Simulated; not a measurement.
# Ru2Tm2Sn2Li, BLYP: a self-consistent calculation at fixed positions

Program: an electronic-structure code (development build), plane waves with its own PAW datasets. The cell is a crystal's, with a point defect. It was generated, and needn't be a real material.

## Input

Lengths are in Å, energies in eV and positions fractional. Keys for the starting density, mixing and convergence are left out.

```yaml
crystal:
  lattice:
    - [-3.266071, 6.584393, 3.292429]
    - [3.276533, 0.011246, 3.280399]
    - [3.292497, 3.307768, -0.004717]
  atoms:
    - { symbol: Ru, position: [0.142571, 0.377259, 0.222922], spin: 2.0 }
    - { symbol: Ru, position: [0.607917, 0.877901, 0.272298], spin: 2.0 }
    - { symbol: Tm, position: [0.25293, 0.774789, 0.480364], spin: -2.0 }
    - { symbol: Tm, position: [0.747938, 0.242263, 0.486966], spin: -2.0 }
    - { symbol: Sn, position: [0.998624, 0.022249, 0.996377], spin: 0.0 }
    - { symbol: Sn, position: [0.511098, 0.514475, 0.976053], spin: 0.0 }
    - { symbol: Li, position: [0.356896, 0.119943, 0.701351], spin: 0.0 }
kpoints:
  mp_grid: { grid: [3, 5, 5], shift: [0.5, 0.5, 0.0] }
magnetization:
  spin_polarized: true
scf:
  occupations: { method: gaussian, width: 0.0844 }
hamiltonian:
  pseudopotentials: { kind: paw }
  xc: blyp
basis:
  ecutwfc: 420
```

## Result

- Free energy: -49941.7930 eV per cell, -7134.5419 eV per atom (its zero depends on the PAW datasets)
- Energy extrapolated to zero smearing: -49941.7665 eV per cell
- Valence electrons: 109
- k-points at the start of the run: 38
- Spin: collinear
- Total spin moment of the cell: about -3.0 μB

Electrons near each atom are the smooth valence density's integral over a sphere (radii in Å: Ru 1.40, Tm 1.40, Sn 1.40, Li 1.40). The spheres may overlap, only waves up to 11 Å⁻¹ are summed, and the values aren't ionic charges. The spin moments are the program's own, from other spheres that don't overlap.

| Atom | Electrons | Spin moment, μB |
|---|---|---|
| Ru 1 | 15.20 | -0.08 |
| Ru 2 | 15.27 | -0.07 |
| Tm 3 | 21.12 | -1.47 |
| Tm 4 | 20.97 | -1.44 |
| Sn 5 | 12.31 | 0.00 |
| Sn 6 | 12.43 | 0.00 |
| Li 7 | 2.97 | 0.00 |

Long-wave Fourier components of the smooth valence density, as its integral over the cell times exp(-iG·r), in electrons:

| h k l | d, Å | Re | Im |
|---|---|---|---|
| 1 0 0 | 7.587 | -4.59 | -3.40 |
| 1 0 1 | 3.981 | 2.69 | -2.03 |
| 0 1 1 | 3.964 | -4.75 | -2.63 |
| 0 1 0 | 3.957 | 5.25 | -2.19 |
| 0 0 1 | 3.809 | -16.2 | -23.0 |
| 1 1 1 | 3.801 | -14.8 | 18.6 |
| 2 0 0 | 3.793 | -16.6 | -21.7 |
| 1 -1 0 | 3.784 | -16.0 | 20.9 |
| 2 0 1 | 3.297 | 27.9 | 2.40 |
| 1 1 0 | 3.286 | 27.4 | -4.35 |
| 1 -1 -1 | 3.282 | 28.2 | -1.29 |
| 2 1 1 | 3.022 | 2.54 | -0.46 |
| 1 0 -1 | 3.022 | 3.91 | -0.60 |
| 2 -1 0 | 3.007 | -0.79 | -0.41 |

This state isn't known to be the ground state. An open f shell has many self-consistent states, and a run often ends in a higher one.
